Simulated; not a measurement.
# TiCoSn, r2SCAN: a self-consistent calculation at fixed positions

Program: an electronic-structure code (development build), plane waves with its own PAW datasets. The cell matches entry 1540334 of the Crystallography Open Database, at 1.001 times its volume per atom.

## Input

Lengths are in Å, energies in eV and positions fractional. Keys for the starting density, mixing and convergence are left out.

```yaml
crystal:
  lattice:
    - [0.0, 3.005734, 3.005734]
    - [3.005734, 0.0, 3.005734]
    - [3.005734, 3.005734, 0.0]
  atoms:
    - { symbol: Ti, position: [0.25, 0.25, 0.25], spin: 1.0 }
    - { symbol: Co, position: [0.0, 0.0, 0.0], spin: -3.0 }
    - { symbol: Sn, position: [0.5, 0.5, 0.5] }
kpoints:
  mp_grid: { grid: [5, 5, 5], shift: [0.0, 0.0, 0.0] }
magnetization:
  spin_polarized: true
scf:
  occupations: { method: gaussian, width: 0.1898 }
hamiltonian:
  pseudopotentials: { kind: paw }
  xc: r2scan
basis:
  ecutwfc: 500
```

## Result

- Free energy: -13673.6309 eV per cell, -4557.8770 eV per atom (its zero depends on the PAW datasets)
- Energy extrapolated to zero smearing: -13673.6192 eV per cell
- Valence electrons: 43
- k-points at the start of the run: 10
- Spin: collinear
- Total spin moment of the cell: about -1.3 μB

Electrons near each atom are the smooth valence density's integral over a sphere (radii in Å: Ti 1.40, Co 1.39, Sn 1.40). The spheres may overlap, only waves up to 11 Å⁻¹ are summed, and the values aren't ionic charges. The spin moments are the program's own, from other spheres that don't overlap.

| Atom | Electrons | Spin moment, μB |
|---|---|---|
| Ti 1 | 11.23 | 0.27 |
| Co 2 | 16.49 | -1.72 |
| Sn 3 | 12.60 | -0.01 |

Long-wave Fourier components of the smooth valence density, as its integral over the cell times exp(-iG·r), in electrons:

| h k l | d, Å | Re | Im |
|---|---|---|---|
| 1 1 1 | 3.471 | 4.26 | 8.07 |
| 0 0 1 | 3.471 | 4.26 | -8.07 |
| 0 1 0 | 3.471 | 4.26 | -8.07 |
| 1 0 0 | 3.471 | 4.26 | -8.07 |
| 0 1 1 | 3.006 | 13.4 | 0.00 |
| 1 0 1 | 3.006 | 13.4 | 0.00 |
| 1 1 0 | 3.006 | 13.4 | 0.00 |
| 1 1 2 | 2.125 | 20.9 | 0.00 |
| 1 -1 0 | 2.125 | 20.9 | 0.00 |
| 0 1 -1 | 2.125 | 20.9 | 0.00 |
| 1 0 -1 | 2.125 | 20.9 | 0.00 |
| 1 2 1 | 2.125 | 20.9 | 0.00 |
| 2 1 1 | 2.125 | 20.9 | 0.00 |
| 1 -1 1 | 1.812 | 4.23 | -4.15 |

This state isn't known to be the ground state.
